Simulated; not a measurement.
# SrFeO2, r2SCAN: a self-consistent calculation at fixed positions

Program: an electronic-structure code (development build), plane waves with its own PAW datasets. The cell is strained, with displaced atoms. It was generated, and needn't be a real material.

## Input

Lengths are in Å, energies in eV and positions fractional. Keys for the starting density, mixing and convergence are left out.

```yaml
crystal:
  lattice:
    - [3.938383, 0.051896, 0.078042]
    - [0.051896, 3.898079, 0.108902]
    - [0.067947, 0.094815, 3.487734]
  atoms:
    - { symbol: Sr, position: [0.543696, 0.481266, 0.543043] }
    - { symbol: Fe, position: [0.97803, 0.980748, 0.016709] }
    - { symbol: O, position: [0.4655, 0.016812, 0.057717] }
    - { symbol: O, position: [0.008358, 0.481302, 0.001346] }
kpoints:
  mp_grid: { grid: [5, 5, 5], shift: [0.0, 0.0, 0.0] }
magnetization:
  spin_polarized: true
scf:
  occupations: { method: fermi_dirac, width: 0.1018 }
hamiltonian:
  pseudopotentials: { kind: paw }
  xc: r2scan
basis:
  ecutwfc: 500
```

## Result

- Free energy: -9181.4210 eV per cell, -2295.3552 eV per atom (its zero depends on the PAW datasets)
- Energy extrapolated to zero smearing: -9181.4055 eV per cell
- Valence electrons: 38
- k-points at the start of the run: 63
- Spin: collinear
- Total spin moment of the cell: about 3.7 μB

Electrons near each atom are the smooth valence density's integral over a sphere (radii in Å: Sr 1.40, Fe 1.40, O 0.95). The spheres may overlap, only waves up to 11 Å⁻¹ are summed, and the values aren't ionic charges. The spin moments are the program's own, from other spheres that don't overlap.

| Atom | Electrons | Spin moment, μB |
|---|---|---|
| Sr 1 | 8.16 | -0.01 |
| Fe 2 | 15.91 | 3.17 |
| O 3 | 5.74 | 0.15 |
| O 4 | 5.75 | 0.15 |

Long-wave Fourier components of the smooth valence density, as the integral over the cell of the density times exp(-iG·r), in electrons:

| h k l | d, Å | Re | Im |
|---|---|---|---|
| 1 0 0 | 3.935 | 6.90 | 2.04 |
| 0 1 0 | 3.893 | 6.64 | -0.32 |
| 0 0 1 | 3.482 | 16.3 | -1.60 |
| 1 1 0 | 2.803 | 6.12 | 1.37 |
| 1 -1 0 | 2.734 | 6.34 | -2.03 |
| 0 1 1 | 2.668 | 14.0 | -2.78 |
| 1 0 1 | 2.659 | 13.9 | -1.34 |
| 1 0 -1 | 2.560 | 14.3 | 0.05 |
| 0 1 -1 | 2.528 | 13.1 | 4.17 |
| 1 1 1 | 2.257 | -0.52 | 3.38 |
| 1 -1 -1 | 2.162 | 0.24 | -0.15 |
| 1 -1 1 | 2.138 | 0.14 | 1.60 |
| 1 1 -1 | 2.116 | -0.57 | 1.12 |
| 2 0 0 | 1.968 | 15.6 | 2.10 |

This state isn't known to be the ground state.
